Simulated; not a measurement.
# Se4Tl2Si4Os4, r2SCAN: a self-consistent calculation at fixed positions

Program: an electronic-structure code (development build), plane waves with its own PAW datasets. The cell is a stack of two films. It was generated, and needn't be a real material.

## Input

Lengths are in Å, energies in eV and positions fractional. Keys for the starting density, mixing and convergence are left out.

```yaml
crystal:
  lattice:
    - [4.845189, 0.120267, -0.07067]
    - [-0.120267, -4.978431, 0.02742]
    - [-0.183844, -0.071333, 12.739381]
  atoms:
    - { symbol: Se, position: [0.412372, 0.991306, 0.203451] }
    - { symbol: Se, position: [0.923963, 0.508197, 0.481144] }
    - { symbol: Se, position: [0.920409, 0.486872, 0.200051] }
    - { symbol: Se, position: [0.400878, 0.979261, 0.477022] }
    - { symbol: Tl, position: [0.925172, 0.000587, 0.067341] }
    - { symbol: Tl, position: [0.413454, 0.480261, 0.349185] }
    - { symbol: Si, position: [0.94911, 0.574966, 0.722586] }
    - { symbol: Si, position: [0.307983, 0.390982, 0.911335] }
    - { symbol: Si, position: [0.776918, 0.081719, 0.840052] }
    - { symbol: Si, position: [0.477448, 0.898509, 0.655648] }
    - { symbol: Os, position: [0.274365, 0.891103, 0.838072] }
    - { symbol: Os, position: [0.993838, 0.096206, 0.644947] }
    - { symbol: Os, position: [0.469733, 0.379285, 0.723739] }
    - { symbol: Os, position: [0.774292, 0.607972, 0.919625] }
kpoints:
  mp_grid: { grid: [4, 4, 2], shift: [0.0, 0.0, 0.0] }
magnetization:
  spin_polarized: false
scf:
  occupations: { method: fermi_dirac }
  lower_state_search: "off"
hamiltonian:
  pseudopotentials: { kind: paw }
  xc: r2scan
basis:
  ecutwfc: 500
```

## Result

- Free energy: -92971.4411 eV per cell, -6640.8172 eV per atom (its zero depends on the PAW datasets)
- Energy extrapolated to zero smearing: -92971.2653 eV per cell
- Valence electrons: 170
- k-points at the start of the run: 20
- Spin: not polarised

Electrons near each atom are the smooth valence density's integral over a sphere (radii in Å: Se 1.40, Tl 1.40, Si 1.40, Os 1.40). The spheres may overlap, only waves up to 11 Å⁻¹ are summed, and the values aren't ionic charges.

| Atom | Electrons |
|---|---|
| Se 1 | 14.79 |
| Se 2 | 14.78 |
| Se 3 | 14.75 |
| Se 4 | 14.92 |
| Tl 5 | 11.22 |
| Tl 6 | 11.18 |
| Si 7 | 3.42 |
| Si 8 | 3.37 |
| Si 9 | 3.46 |
| Si 10 | 3.60 |
| Os 11 | 14.82 |
| Os 12 | 14.66 |
| Os 13 | 14.86 |
| Os 14 | 14.73 |

Long-wave Fourier components of the smooth valence density, as its integral over the cell times exp(-iG·r), in electrons:

| h k l | d, Å | Re | Im |
|---|---|---|---|
| 0 0 1 | 12.735 | -5.43 | 10.8 |
| 0 0 2 | 6.367 | -11.5 | 1.07 |
| 0 1 0 | 4.974 | 1.16 | 0.73 |
| 1 0 0 | 4.839 | 1.27 | -4.26 |
| 0 1 1 | 4.649 | 7.13 | 18.4 |
| 0 1 -1 | 4.617 | 2.91 | 5.79 |
| 1 0 -1 | 4.567 | 5.31 | 12.0 |
| 1 0 1 | 4.481 | 9.14 | 12.3 |
| 0 0 3 | 4.245 | -26.8 | 2.60 |
| 0 1 2 | 3.939 | -13.5 | -9.26 |
| 1 0 -2 | 3.907 | 8.61 | 34.4 |
| 0 1 -2 | 3.901 | 22.2 | 31.2 |
| 1 0 2 | 3.801 | 24.0 | -5.92 |
| 1 -1 0 | 3.556 | -14.5 | -29.0 |

This state isn't known to be the ground state.
